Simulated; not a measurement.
# PrS, PBE with spin-orbit coupling: a self-consistent calculation at fixed positions

Program: an electronic-structure code (development build), plane waves with its own PAW datasets. The cell is a known structure type with other elements put in, at an estimated volume. It was generated, and needn't be a real material.

## Input

Lengths are in Å, energies in eV and positions fractional. Keys for the starting density, mixing and convergence are left out.

```yaml
crystal:
  lattice:
    - [0.0, 2.864313, 2.864313]
    - [2.864313, 0.0, 2.864313]
    - [2.864313, 2.864313, 0.0]
  atoms:
    - { symbol: Pr, position: [0.0, 0.0, 0.0], spin: 2, spin_axis: [-0.37608, 0.6046, 0.70215] }
    - { symbol: S, position: [0.5, 0.5, 0.5] }
kpoints:
  mp_grid: { grid: [5, 5, 5], shift: [0.0, 0.0, 0.0] }
magnetization:
  noncollinear: true
  spin_orbit: true
scf:
  occupations: { method: fermi_dirac }
hamiltonian:
  pseudopotentials: { kind: paw_fr }
  xc: pbe
basis:
  ecutwfc: 420
```

## Result

- Free energy: -7847.5097 eV per cell, -3923.7549 eV per atom (its zero depends on the PAW datasets)
- Energy extrapolated to zero smearing: -7847.4282 eV per cell
- Valence electrons: 19
- k-points at the start of the run: 63
- Spin: spinor wavefunctions
- Total spin moment of the cell: about (-0.8, 1.3, 1.5) μB

Electrons near each atom are the smooth valence density's integral over a sphere (radii in Å: Pr 1.40, S 1.32). The spheres may overlap, only waves up to 11 Å⁻¹ are summed, and the values aren't ionic charges. The spin moments are the program's own, under a smooth weight round each atom that overlaps its neighbours', so an atom can show some of a neighbour's spin and they needn't add up to the total.

| Atom | Electrons | Spin moment (x, y, z), μB |
|---|---|---|
| Pr 1 | 10.50 | -0.70, 1.14, 1.32 |
| S 2 | 5.47 | 0.00, 0.00, -0.01 |

Long-wave Fourier components of the smooth valence density, as its integral over the cell times exp(-iG·r), in electrons:

| h k l | d, Å | Re | Im |
|---|---|---|---|
| 0 0 1 | 3.307 | 3.31 | 0.00 |
| 0 1 0 | 3.307 | 3.31 | 0.00 |
| 1 0 0 | 3.307 | 3.31 | 0.00 |
| 1 1 1 | 3.307 | 3.31 | 0.00 |
| 0 1 1 | 2.864 | 7.73 | 0.00 |
| 1 0 1 | 2.864 | 7.73 | 0.00 |
| 1 1 0 | 2.864 | 7.73 | 0.00 |
| 0 1 -1 | 2.025 | 3.41 | 0.00 |
| 1 0 -1 | 2.025 | 3.41 | 0.00 |
| 1 1 2 | 2.025 | 3.41 | 0.00 |
| 1 2 1 | 2.025 | 3.41 | 0.00 |
| 1 -1 0 | 2.025 | 3.41 | 0.00 |
| 2 1 1 | 2.025 | 3.41 | 0.00 |
| 0 1 2 | 1.727 | 1.19 | 0.00 |

This state isn't known to be the ground state. An open f shell has many self-consistent states, and a run often ends in a higher one.
